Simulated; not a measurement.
# Sb4As2Se4, PBE: a self-consistent calculation at fixed positions

Program: an electronic-structure code (development build), plane waves with its own PAW datasets. The cell is a known structure type with other elements put in, at an estimated volume. It was generated, and needn't be a real material.

## Input

Lengths are in Å, energies in eV and positions fractional. Keys for the starting density, mixing and convergence are left out.

```yaml
crystal:
  lattice:
    - [0.0, 4.109987, 0.0]
    - [5.57999, -2.054994, 0.0]
    - [-0.048959, 2.054994, -11.727468]
  atoms:
    - { symbol: Sb, position: [0.9548, 0.7341, 0.8245] }
    - { symbol: Sb, position: [0.0452, 0.2659, 0.1755] }
    - { symbol: Sb, position: [0.8119, 0.2259, 0.6021] }
    - { symbol: Sb, position: [0.1881, 0.7741, 0.3979] }
    - { symbol: As, position: [0.3942, 0.7728, 0.9844] }
    - { symbol: As, position: [0.6058, 0.2272, 0.0156] }
    - { symbol: Se, position: [0.2114, 0.1852, 0.7624] }
    - { symbol: Se, position: [0.7886, 0.8148, 0.2376] }
    - { symbol: Se, position: [0.5937, 0.779, 0.5916] }
    - { symbol: Se, position: [0.4063, 0.221, 0.4084] }
kpoints:
  mp_grid: { grid: [5, 3, 2], shift: [0.5, 0.0, 0.5] }
magnetization:
  spin_polarized: false
scf:
  occupations: { method: fermi_dirac, width: 0.0298 }
  lower_state_search: "off"
hamiltonian:
  pseudopotentials: { kind: paw }
  xc: pbe
basis:
  ecutwfc: 420
```

## Result

- Free energy: -57527.8204 eV per cell, -5752.7820 eV per atom (its zero depends on the PAW datasets)
- Energy extrapolated to zero smearing: -57527.8204 eV per cell
- Valence electrons: 154
- k-points at the start of the run: 15
- Spin: not polarised

Electrons near each atom are the smooth valence density's integral over a sphere (radii in Å: Sb 1.40, As 1.40, Se 1.40). The spheres may overlap, only waves up to 11 Å⁻¹ are summed, and the values aren't ionic charges.

| Atom | Electrons |
|---|---|
| Sb 1 | 12.97 |
| Sb 2 | 12.97 |
| Sb 3 | 12.97 |
| Sb 4 | 12.97 |
| As 5 | 13.86 |
| As 6 | 13.86 |
| Se 7 | 14.99 |
| Se 8 | 14.99 |
| Se 9 | 15.01 |
| Se 10 | 15.01 |

Long-wave Fourier components of the smooth valence density, as its integral over the cell times exp(-iG·r), in electrons:

| h k l | d, Å | Re | Im |
|---|---|---|---|
| 0 0 1 | 11.727 | -4.75 | 0.00 |
| 0 0 2 | 5.864 | 1.66 | 0.00 |
| 0 1 0 | 5.580 | 21.2 | 0.00 |
| 0 1 -1 | 5.047 | -4.45 | 0.00 |
| 0 1 1 | 5.030 | -2.97 | 0.00 |
| 0 1 -2 | 4.051 | 13.2 | 0.00 |
| 0 1 2 | 4.034 | -18.2 | 0.00 |
| 0 0 3 | 3.909 | 6.65 | 0.00 |
| 1 0 0 | 3.807 | -4.69 | 0.00 |
| 1 -1 1 | 3.807 | -4.69 | 0.00 |
| 1 -1 0 | 3.805 | 3.60 | 0.00 |
| 1 0 1 | 3.805 | 3.60 | 0.00 |
| 1 0 -1 | 3.461 | 1.04 | 0.00 |
| 1 -1 2 | 3.461 | 1.04 | 0.00 |

This state isn't known to be the ground state.
